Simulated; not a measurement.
# Zn8, r2SCAN: a self-consistent calculation at fixed positions

Program: an electronic-structure code (development build), plane waves with its own PAW datasets. The cell is a known structure type with other elements put in, at an estimated volume, with no exact symmetry. It was generated, and needn't be a real material.

## Input

Lengths are in Å, energies in eV and positions fractional. Keys for the starting density, mixing and convergence are left out.

```yaml
crystal:
  lattice:
    - [5.28598785, 0.00149812, -0.01938828]
    - [-2.64169621, 4.63435137, 0.00897881]
    - [2.62499761, -1.786e-05, 4.88870373]
  atoms:
    - { symbol: Zn, position: [0.046416, 0.335886, 0.266309] }
    - { symbol: Zn, position: [0.03098, 0.831857, 0.219279] }
    - { symbol: Zn, position: [0.526803, 0.317417, 0.183183] }
    - { symbol: Zn, position: [0.572361, 0.827241, 0.223052] }
    - { symbol: Zn, position: [0.535414, 0.17478, 0.690721] }
    - { symbol: Zn, position: [0.436069, 0.650115, 0.787147] }
    - { symbol: Zn, position: [0.965264, 0.170097, 0.766232] }
    - { symbol: Zn, position: [0.94737, 0.657807, 0.710621] }
kpoints:
  mp_grid: { grid: [4, 4, 4], shift: [0.0, 0.5, 0.0] }
magnetization:
  spin_polarized: false
scf:
  occupations: { method: fermi_dirac, width: 0.1273 }
  lower_state_search: "off"
hamiltonian:
  pseudopotentials: { kind: paw }
  xc: r2scan
basis:
  ecutwfc: 500
```

## Result

- Free energy: -26604.8437 eV per cell, -3325.6055 eV per atom (its zero depends on the PAW datasets)
- Energy extrapolated to zero smearing: -26604.8169 eV per cell
- Valence electrons: 96
- k-points at the start of the run: 32
- Spin: not polarised

Electrons near each atom are the smooth valence density's integral over a sphere (radii in Å: Zn 1.40). The spheres may overlap, only waves up to 11 Å⁻¹ are summed, and the values aren't ionic charges.

| Atom | Electrons |
|---|---|
| Zn 1 | 11.44 |
| Zn 2 | 11.33 |
| Zn 3 | 11.35 |
| Zn 4 | 11.36 |
| Zn 5 | 11.39 |
| Zn 6 | 11.32 |
| Zn 7 | 11.33 |
| Zn 8 | 11.37 |

Long-wave Fourier components of the smooth valence density, as its integral over the cell times exp(-iG·r), in electrons:

| h k l | d, Å | Re | Im |
|---|---|---|---|
| 0 0 1 | 4.898 | 4.02 | -0.07 |
| 0 1 0 | 4.635 | -1.68 | -1.38 |
| 1 0 0 | 4.169 | 0.79 | 4.87 |
| 1 -1 0 | 4.167 | -0.86 | 2.46 |
| 1 0 1 | 4.148 | -6.83 | -1.37 |
| 1 -1 1 | 4.147 | 4.34 | -2.66 |
| 0 1 -1 | 3.367 | -1.82 | 4.55 |
| 0 1 1 | 3.366 | 0.75 | -0.07 |
| 1 0 -1 | 2.670 | -1.62 | -0.38 |
| 1 -1 -1 | 2.669 | 5.30 | 7.42 |
| 1 0 2 | 2.653 | 0.81 | 3.75 |
| 1 -1 2 | 2.653 | -20.0 | -3.15 |
| 2 -1 1 | 2.643 | 0.39 | 9.66 |
| 1 1 0 | 2.577 | 1.07 | 4.93 |

This state isn't known to be the ground state.
